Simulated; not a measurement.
# SrAs4Rh6, r2SCAN: a self-consistent calculation at fixed positions

Program: an electronic-structure code (development build), plane waves with its own PAW datasets. The cell matches entry 1522256 of the Crystallography Open Database, at 1.014 times its volume per atom.

## Input

Lengths are in Å, energies in eV and positions fractional. Keys for the starting density, mixing and convergence are left out.

```yaml
crystal:
  lattice:
    - [7.248402, 0.0, 0.0]
    - [-3.624201, 6.277303, 0.0]
    - [0.0, 0.0, 3.841231]
  atoms:
    - { symbol: Sr, position: [0.0, 0.0, 0.0] }
    - { symbol: As, position: [0.8095, 0.1905, 0.5] }
    - { symbol: As, position: [0.381, 0.1905, 0.5] }
    - { symbol: As, position: [0.8095, 0.619, 0.5] }
    - { symbol: Rh, position: [0.5347, 0.4653, 0.0] }
    - { symbol: Rh, position: [0.9306, 0.4653, 0.0] }
    - { symbol: Rh, position: [0.5347, 0.0694, 0.0] }
    - { symbol: As, position: [0.3333, 0.6667, 0.0] }
    - { symbol: Rh, position: [0.2022, 0.7978, 0.5] }
    - { symbol: Rh, position: [0.5956, 0.7978, 0.5] }
    - { symbol: Rh, position: [0.2022, 0.4044, 0.5] }
kpoints:
  mp_grid: { grid: [3, 3, 5], shift: [0.0, 0.0, 0.0] }
magnetization:
  spin_polarized: false
scf:
  occupations: { method: tetrahedron }
  lower_state_search: "off"
hamiltonian:
  pseudopotentials: { kind: paw }
  xc: r2scan
basis:
  ecutwfc: 500
```

## Result

- Free energy: -61512.5412 eV per cell, -5592.0492 eV per atom (its zero depends on the PAW datasets)
- Valence electrons: 172
- k-points at the start of the run: 12
- Spin: not polarised

Electrons near each atom are the smooth valence density's integral over a sphere (radii in Å: Sr 1.40, As 1.40, Rh 1.40). The spheres may overlap, only waves up to 11 Å⁻¹ are summed, and the values aren't ionic charges.

| Atom | Electrons |
|---|---|
| Sr 1 | 8.19 |
| As 2 | 14.41 |
| As 3 | 14.41 |
| As 4 | 14.41 |
| Rh 5 | 16.40 |
| Rh 6 | 16.40 |
| Rh 7 | 16.40 |
| As 8 | 14.62 |
| Rh 9 | 16.49 |
| Rh 10 | 16.49 |
| Rh 11 | 16.49 |

Long-wave Fourier components of the smooth valence density, as its integral over the cell times exp(-iG·r), in electrons:

| h k l | d, Å | Re | Im |
|---|---|---|---|
| 0 1 0 | 6.277 | -18.1 | 3.18 |
| 1 0 0 | 6.277 | -18.1 | -3.18 |
| 1 -1 0 | 6.277 | -18.1 | 3.18 |
| 0 0 1 | 3.841 | -17.1 | 0.00 |
| 1 1 0 | 3.624 | -6.39 | 0.00 |
| 1 -2 0 | 3.624 | -6.39 | 0.01 |
| 2 -1 0 | 3.624 | -6.39 | 0.01 |
| 1 0 1 | 3.276 | -9.59 | 3.64 |
| 1 0 -1 | 3.276 | -9.59 | 3.64 |
| 0 1 1 | 3.276 | -9.59 | -3.64 |
| 0 1 -1 | 3.276 | -9.59 | -3.64 |
| 1 -1 1 | 3.276 | -9.59 | -3.64 |
| 1 -1 -1 | 3.276 | -9.59 | -3.64 |
| 0 2 0 | 3.139 | -1.71 | -9.31 |

This state isn't known to be the ground state.
